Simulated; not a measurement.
# Ni2Sb, PBEsol +U with spin-orbit coupling: a self-consistent calculation at fixed positions

Program: an electronic-structure code (development build), plane waves with its own PAW datasets. The cell is a known structure type with other elements put in, then strained and with its atoms displaced. It was generated, and needn't be a real material.

## Input

Lengths are in Å, energies in eV and positions fractional. Keys for the starting density, mixing and convergence are left out.

```yaml
crystal:
  lattice:
    - [-0.020897, 3.455725, -0.03288]
    - [3.449114, -0.020897, 0.016443]
    - [1.693425, 1.758774, -4.346104]
  atoms:
    - { symbol: Ni, position: [0.337638, 0.310515, 0.334943], spin: 2, spin_axis: [0.33971, 0.35282, -0.87185] }
    - { symbol: Ni, position: [0.663683, 0.677159, 0.677519], spin: 2, spin_axis: [0.33971, 0.35282, -0.87185] }
    - { symbol: Sb, position: [0.066986, 0.008103, 0.984234] }
kpoints:
  mp_grid: { grid: [6, 6, 4], shift: [0.0, 0.5, 0.0] }
magnetization:
  noncollinear: true
  spin_orbit: true
scf:
  occupations: { method: fermi_dirac }
hamiltonian:
  pseudopotentials: { kind: paw_fr }
  xc: pbesol
  hubbard:
    projectors: all-electron-ortho-atomic
    sites: [{ species: Ni, l: d, u_eff: 4.21 }]
basis:
  ecutwfc: 420
```

## Result

- Free energy: -18016.8627 eV per cell, -6005.6209 eV per atom (its zero depends on the PAW datasets)
- Energy extrapolated to zero smearing: -18016.8450 eV per cell
- Valence electrons: 51
- k-points at the start of the run: 144
- Spin: spinor wavefunctions
- Total spin moment of the cell: about (0.0, 0.1, 0.1) μB

Electrons near each atom are the smooth valence density's integral over a sphere (radii in Å: Ni 1.38, Sb 1.40). The spheres may overlap, only waves up to 11 Å⁻¹ are summed, and the values aren't ionic charges. The spin moments are the program's own, under a smooth weight round each atom that overlaps its neighbours', so an atom can show some of a neighbour's spin and they needn't add up to the total.

| Atom | Electrons | Spin moment (x, y, z), μB |
|---|---|---|
| Ni 1 | 17.21 | 0.01, 0.08, 0.10 |
| Ni 2 | 17.44 | -0.01, 0.01, 0.00 |
| Sb 3 | 13.05 | 0.00, 0.00, 0.00 |

Eigenvalues of the Hubbard occupation matrices (spin and orbital together):

- Ni 1 3d: 0.08 0.95 0.96 0.96 0.96 0.97 0.97 0.98 0.98 0.98
- Ni 2 3d: 0.85 0.86 0.90 0.91 0.92 0.92 0.93 0.94 0.96 0.96

Long-wave Fourier components of the smooth valence density, as its integral over the cell times exp(-iG·r), in electrons:

| h k l | d, Å | Re | Im |
|---|---|---|---|
| 0 0 1 | 4.337 | -3.58 | 1.80 |
| 1 0 1 | 3.231 | -5.36 | -2.45 |
| 0 1 0 | 3.215 | -2.12 | -0.82 |
| 0 1 1 | 3.195 | -7.91 | 0.38 |
| 1 0 0 | 3.189 | -6.14 | -3.67 |
| 1 -1 0 | 2.456 | 31.1 | -3.66 |
| 1 1 1 | 2.426 | 30.8 | -2.73 |
| 1 0 2 | 2.238 | 29.3 | -3.37 |
| 0 1 -1 | 2.226 | 29.2 | 0.81 |
| 0 1 2 | 2.206 | 28.8 | 0.04 |
| 1 0 -1 | 2.197 | 28.2 | -2.39 |
| 0 0 2 | 2.169 | -6.03 | 2.17 |
| 1 -1 1 | 2.156 | -6.77 | -0.62 |
| 1 1 2 | 2.124 | -2.17 | -1.30 |

This state isn't known to be the ground state.
